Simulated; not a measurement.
# SrLiS2, PBE: a self-consistent calculation at fixed positions

Program: an electronic-structure code (development build), plane waves with its own PAW datasets. The cell is a known structure type with other elements put in, then strained and with its atoms displaced. It was generated, and needn't be a real material.

## Input

Lengths are in Å, energies in eV and positions fractional. Keys for the starting density, mixing and convergence are left out.

```yaml
crystal:
  lattice:
    - [3.80259, 0.004874, 0.004246]
    - [-1.897073, 3.280646, -0.047185]
    - [-1.892352, 0.999569, 6.713761]
  atoms:
    - { symbol: Sr, position: [0.515678, 0.473842, 0.530474] }
    - { symbol: Li, position: [0.083467, 0.070433, 0.045955] }
    - { symbol: S, position: [0.270961, 0.8254, 0.707901] }
    - { symbol: S, position: [0.8644, 0.265181, 0.259726] }
kpoints:
  mp_grid: { grid: [6, 6, 3], shift: [0.5, 0.5, 0.0] }
magnetization:
  spin_polarized: false
scf:
  occupations: { method: fermi_dirac }
  lower_state_search: "off"
hamiltonian:
  pseudopotentials: { kind: paw }
  xc: pbe
basis:
  ecutwfc: 420
```

## Result

- Free energy: -5555.6247 eV per cell, -1388.9062 eV per atom (its zero depends on the PAW datasets)
- Energy extrapolated to zero smearing: -5555.5541 eV per cell
- Valence electrons: 25
- k-points at the start of the run: 54
- Spin: not polarised

Electrons near each atom are the smooth valence density's integral over a sphere (radii in Å: Sr 1.40, Li 1.40, S 1.32). The spheres may overlap, only waves up to 11 Å⁻¹ are summed, and the values aren't ionic charges.

| Atom | Electrons |
|---|---|
| Sr 1 | 8.53 |
| Li 2 | 2.56 |
| S 3 | 5.51 |
| S 4 | 5.28 |

Long-wave Fourier components of the smooth valence density, as its integral over the cell times exp(-iG·r), in electrons:

| h k l | d, Å | Re | Im |
|---|---|---|---|
| 0 0 1 | 6.729 | -7.36 | 0.68 |
| 0 0 2 | 3.365 | 0.63 | -4.33 |
| 0 1 0 | 3.254 | -2.20 | -1.95 |
| 1 0 0 | 3.245 | -1.86 | -1.22 |
| 1 -1 -1 | 3.236 | -5.14 | 1.29 |
| 1 0 -1 | 3.143 | 1.79 | 2.94 |
| 1 -1 0 | 3.140 | 1.58 | -0.73 |
| 0 1 1 | 3.096 | 0.67 | -0.37 |
| 0 1 -1 | 2.787 | 9.79 | -0.53 |
| 1 0 1 | 2.744 | 8.99 | -3.72 |
| 1 -1 -2 | 2.735 | 9.74 | -0.15 |
| 1 -1 1 | 2.569 | 0.53 | 0.94 |
| 1 0 -2 | 2.567 | -1.80 | -1.00 |
| 0 1 2 | 2.513 | -2.21 | -0.72 |

This state isn't known to be the ground state.
